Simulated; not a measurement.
# Si2I4Ti6, RPBE: a self-consistent calculation at fixed positions

Program: an electronic-structure code (development build), plane waves with its own PAW datasets. The cell is a known structure type with other elements put in, at an estimated volume. It was generated, and needn't be a real material.

## Input

Lengths are in Å, energies in eV and positions fractional. Keys for the starting density, mixing and convergence are left out.

```yaml
crystal:
  lattice:
    - [1.950186, 3.377815, 0.0]
    - [-1.950186, 3.377815, 0.0]
    - [0.0, 0.0, 22.438523]
  atoms:
    - { symbol: Si, position: [0.0, 0.0, 0.25] }
    - { symbol: Si, position: [0.0, 0.0, 0.75] }
    - { symbol: I, position: [0.3333, 0.3334, 0.57244] }
    - { symbol: I, position: [0.6666, 0.6667, 0.07244] }
    - { symbol: I, position: [0.3333, 0.3334, 0.92756] }
    - { symbol: I, position: [0.6667, 0.6667, 0.42756] }
    - { symbol: Ti, position: [0.3333, 0.3334, 0.1348] }
    - { symbol: Ti, position: [0.6666, 0.6667, 0.6348] }
    - { symbol: Ti, position: [0.3333, 0.3334, 0.3652] }
    - { symbol: Ti, position: [0.6667, 0.6667, 0.8652] }
    - { symbol: Ti, position: [0.0, 0.0, 0.0] }
    - { symbol: Ti, position: [0.0, 0.0, 0.5] }
kpoints:
  mp_grid: { grid: [5, 5, 1], shift: [0.0, 0.0, 0.5] }
magnetization:
  spin_polarized: false
scf:
  occupations: { method: fermi_dirac }
  lower_state_search: "off"
hamiltonian:
  pseudopotentials: { kind: paw }
  xc: rpbe
basis:
  ecutwfc: 420
```

## Result

- Free energy: -46379.6839 eV per cell, -3864.9737 eV per atom (its zero depends on the PAW datasets)
- Energy extrapolated to zero smearing: -46379.3493 eV per cell
- Valence electrons: 148
- k-points at the start of the run: 9
- Spin: not polarised

Electrons near each atom are the smooth valence density's integral over a sphere (radii in Å: Si 1.40, I 1.40, Ti 1.40). The spheres may overlap, only waves up to 11 Å⁻¹ are summed, and the values aren't ionic charges.

| Atom | Electrons |
|---|---|
| Si 1 | 2.63 |
| Si 2 | 2.63 |
| I 3 | 15.39 |
| I 4 | 15.39 |
| I 5 | 15.39 |
| I 6 | 15.39 |
| Ti 7 | 10.78 |
| Ti 8 | 10.78 |
| Ti 9 | 10.78 |
| Ti 10 | 10.78 |
| Ti 11 | 10.97 |
| Ti 12 | 10.97 |

Long-wave Fourier components of the smooth valence density, as its integral over the cell times exp(-iG·r), in electrons:

| h k l | d, Å | Re | Im |
|---|---|---|---|
| 0 0 2 | 11.219 | 49.7 | 0.00 |
| 0 0 4 | 5.610 | -27.5 | 0.00 |
| 0 0 6 | 3.740 | -17.7 | 0.00 |
| 0 1 0 | 3.378 | -19.3 | 0.01 |
| 1 0 0 | 3.378 | -19.2 | -0.01 |
| 1 1 0 | 3.378 | -19.2 | 0.01 |
| 0 1 1 | 3.340 | -3.72 | 0.00 |
| 0 1 -1 | 3.340 | 3.72 | 0.00 |
| 1 0 1 | 3.340 | -3.73 | 0.00 |
| 1 0 -1 | 3.340 | 3.72 | 0.00 |
| 1 1 1 | 3.340 | 3.73 | 0.00 |
| 1 1 -1 | 3.340 | -3.72 | 0.00 |
| 0 1 2 | 3.234 | 1.80 | 0.00 |
| 0 1 -2 | 3.234 | 1.80 | 0.00 |

This state isn't known to be the ground state.
